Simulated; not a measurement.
# AsNd, PBE: a self-consistent calculation at fixed positions

Program: an electronic-structure code (development build), plane waves with its own PAW datasets. The cell is a crystal's, with a point defect. It was generated, and needn't be a real material.

## Input

Lengths are in Å, energies in eV and positions fractional. Keys for the starting density, mixing and convergence are left out.

```yaml
crystal:
  lattice:
    - [0.054836, 3.03373, 3.01322]
    - [3.155026, -0.021939, 3.089995]
    - [3.132727, 3.088206, 0.00036]
  atoms:
    - { symbol: As, position: [0.445985, 0.548178, 0.516171] }
    - { symbol: Nd, position: [0.949342, 0.068193, 0.014406] }
kpoints:
  mp_grid: { grid: [5, 5, 5], shift: [0.0, 0.0, 0.0] }
magnetization:
  spin_polarized: false
scf:
  occupations: { method: fermi_dirac }
  lower_state_search: "off"
hamiltonian:
  pseudopotentials: { kind: paw }
  xc: pbe
basis:
  ecutwfc: 420
```

## Result

- Free energy: -12188.3117 eV per cell, -6094.1558 eV per atom (its zero depends on the PAW datasets)
- Energy extrapolated to zero smearing: -12187.9840 eV per cell
- Valence electrons: 29
- k-points at the start of the run: 63
- Spin: not polarised

Electrons near each atom are the smooth valence density's integral over a sphere (radii in Å: As 1.40, Nd 1.40). The spheres may overlap, only waves up to 11 Å⁻¹ are summed, and the values aren't ionic charges.

| Atom | Electrons |
|---|---|
| As 1 | 14.10 |
| Nd 2 | 11.44 |

Long-wave Fourier components of the smooth valence density, as its integral over the cell times exp(-iG·r), in electrons:

| h k l | d, Å | Re | Im |
|---|---|---|---|
| 0 1 0 | 3.603 | -3.54 | 0.05 |
| 0 0 1 | 3.568 | -3.32 | 0.43 |
| 1 1 1 | 3.567 | -3.48 | -0.85 |
| 1 0 0 | 3.484 | -3.12 | -1.28 |
| 0 1 1 | 3.116 | 15.5 | -7.45 |
| 1 0 1 | 3.071 | 16.5 | 3.93 |
| 1 1 0 | 3.050 | 16.8 | -0.35 |
| 1 2 1 | 2.208 | 10.5 | -5.17 |
| 1 1 2 | 2.199 | 11.5 | -2.43 |
| 0 1 -1 | 2.192 | 11.3 | -2.86 |
| 1 -1 0 | 2.175 | 9.03 | 7.26 |
| 1 0 -1 | 2.152 | 10.4 | 4.77 |
| 2 1 1 | 2.137 | 11.0 | 2.49 |
| 1 2 2 | 1.887 | -3.87 | 1.19 |

This state isn't known to be the ground state.
